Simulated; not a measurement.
# Bi2Fe2O6, PBE: a self-consistent calculation at fixed positions

Program: an electronic-structure code (development build), plane waves with its own PAW datasets. The cell is strained, with displaced atoms. It was generated, and needn't be a real material.

## Input

Lengths are in Å, energies in eV and positions fractional. Keys for the starting density, mixing and convergence are left out.

```yaml
crystal:
  lattice:
    - [5.662177, 0.085295, -0.024077]
    - [-2.757221, 4.72614, 0.06276]
    - [-2.826419, 1.595488, 4.572424]
  atoms:
    - { symbol: Bi, position: [0.985855, 0.969304, 0.031788] }
    - { symbol: Bi, position: [0.491829, 0.456265, 0.498733] }
    - { symbol: Fe, position: [0.255941, 0.759642, 0.665208] }
    - { symbol: Fe, position: [0.736137, 0.361897, 0.133397] }
    - { symbol: O, position: [0.343696, 0.996767, 0.882982] }
    - { symbol: O, position: [0.895944, 0.476996, 0.831672] }
    - { symbol: O, position: [0.529633, 0.581351, 0.875343] }
    - { symbol: O, position: [0.460479, 0.141957, 0.35533] }
    - { symbol: O, position: [0.037605, 0.563946, 0.374561] }
    - { symbol: O, position: [0.893433, 0.951016, 0.423361] }
kpoints:
  mp_grid: { grid: [4, 4, 4], shift: [0.5, 0.0, 0.0] }
magnetization:
  spin_polarized: false
scf:
  occupations: { method: fermi_dirac }
  lower_state_search: "off"
hamiltonian:
  pseudopotentials: { kind: paw }
  xc: pbe
basis:
  ecutwfc: 420
```

## Result

- Free energy: -37151.3775 eV per cell, -3715.1377 eV per atom (its zero depends on the PAW datasets)
- Energy extrapolated to zero smearing: -37151.2307 eV per cell
- Valence electrons: 98
- k-points at the start of the run: 32
- Spin: not polarised

Electrons near each atom are the smooth valence density's integral over a sphere (radii in Å: Bi 1.40, Fe 1.40, O 0.95). The spheres may overlap, only waves up to 11 Å⁻¹ are summed, and the values aren't ionic charges.

| Atom | Electrons |
|---|---|
| Bi 1 | 12.70 |
| Bi 2 | 12.81 |
| Fe 3 | 16.34 |
| Fe 4 | 16.94 |
| O 5 | 5.55 |
| O 6 | 5.65 |
| O 7 | 5.83 |
| O 8 | 5.66 |
| O 9 | 5.76 |
| O 10 | 5.51 |

Long-wave Fourier components of the smooth valence density, as its integral over the cell times exp(-iG·r), in electrons:

| h k l | d, Å | Re | Im |
|---|---|---|---|
| 1 0 0 | 4.644 | -1.44 | 0.92 |
| 1 -1 -1 | 4.556 | 6.66 | -0.21 |
| 0 0 1 | 4.543 | 0.50 | 0.87 |
| 0 1 0 | 4.469 | -8.58 | 3.80 |
| 1 0 -1 | 3.990 | -8.43 | 19.1 |
| 0 1 1 | 3.946 | -11.9 | -7.93 |
| 1 -1 0 | 3.892 | -7.38 | -21.1 |
| 2 -1 -1 | 2.830 | 23.9 | -5.37 |
| 1 1 0 | 2.808 | 27.2 | -3.76 |
| 1 0 1 | 2.808 | 24.4 | 8.34 |
| 1 -1 -2 | 2.803 | 25.4 | -9.07 |
| 0 1 -1 | 2.744 | 21.6 | -6.65 |
| 1 -2 -1 | 2.735 | 19.5 | 1.38 |
| 2 0 -1 | 2.426 | -0.61 | 4.72 |

This state isn't known to be the ground state.
